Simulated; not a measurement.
# Pb2Cu2F6, r2SCAN +U: a self-consistent calculation at fixed positions

Program: an electronic-structure code (development build), plane waves with its own PAW datasets. The cell is a known structure type with other elements put in, at an estimated volume. It was generated, and needn't be a real material.

## Input

Lengths are in Å, energies in eV and positions fractional. Keys for the starting density, mixing and convergence are left out.

```yaml
crystal:
  lattice:
    - [4.04499307, 4.04499307, 0.0]
    - [4.04499307, -4.04499307, 0.0]
    - [0.0, 0.0, 4.30506667]
  atoms:
    - { symbol: Pb, position: [0.0, 0.0, 0.0] }
    - { symbol: Pb, position: [0.5, 0.5, 0.0] }
    - { symbol: Cu, position: [0.0, 0.5, 0.5382] }
    - { symbol: Cu, position: [0.5, 0.0, 0.5382] }
    - { symbol: F, position: [0.0, 0.5, 0.113] }
    - { symbol: F, position: [0.5, 0.0, 0.113] }
    - { symbol: F, position: [0.25, 0.25, 0.615] }
    - { symbol: F, position: [0.75, 0.75, 0.615] }
    - { symbol: F, position: [0.25, 0.75, 0.615] }
    - { symbol: F, position: [0.75, 0.25, 0.615] }
kpoints:
  mp_grid: { grid: [3, 3, 4], shift: [0.5, 0.5, 0.5] }
magnetization:
  spin_polarized: true
scf:
  occupations: { method: fermi_dirac, width: 0.0225 }
hamiltonian:
  pseudopotentials: { kind: paw }
  xc: r2scan
  hubbard: { projectors: atomic, sites: [{ species: Cu, l: d, u_eff: 4.83 }] }
basis:
  ecutwfc: 500
```

## Result

- Free energy: -41962.2074 eV per cell, -4196.2207 eV per atom (its zero depends on the PAW datasets)
- Energy extrapolated to zero smearing: -41962.2074 eV per cell
- Valence electrons: 108
- k-points at the start of the run: 6
- Spin: collinear, with every site's spin moment under 0.01 μB

Electrons near each atom are the smooth valence density's integral over a sphere (radii in Å: Pb 1.40, Cu 1.40, F 0.96). The spheres may overlap, only waves up to 11 Å⁻¹ are summed, and the values aren't ionic charges.

| Atom | Electrons |
|---|---|
| Pb 1 | 11.65 |
| Pb 2 | 11.65 |
| Cu 3 | 19.11 |
| Cu 4 | 19.11 |
| F 5 | 6.74 |
| F 6 | 6.74 |
| F 7 | 6.74 |
| F 8 | 6.74 |
| F 9 | 6.74 |
| F 10 | 6.74 |

Long-wave Fourier components of the smooth valence density, as its integral over the cell times exp(-iG·r), in electrons:

| h k l | d, Å | Re | Im |
|---|---|---|---|
| 0 0 1 | 4.305 | -21.9 | 16.3 |
| 1 1 0 | 4.045 | -26.2 | 0.00 |
| 1 -1 0 | 4.045 | -26.2 | 0.00 |
| 1 1 1 | 2.948 | 34.6 | 0.09 |
| 1 1 -1 | 2.948 | 34.6 | -0.09 |
| 1 -1 1 | 2.948 | 34.6 | 0.09 |
| 1 -1 -1 | 2.948 | 34.6 | -0.09 |
| 0 2 0 | 2.860 | 32.2 | 0.00 |
| 2 0 0 | 2.860 | 32.2 | 0.00 |
| 0 2 1 | 2.382 | 7.43 | -12.5 |
| 0 2 -1 | 2.382 | 7.43 | 12.5 |
| 2 0 1 | 2.382 | 7.43 | -12.5 |
| 2 0 -1 | 2.382 | 7.43 | 12.5 |
| 0 0 2 | 2.152 | 35.0 | -36.9 |

This state isn't known to be the ground state.
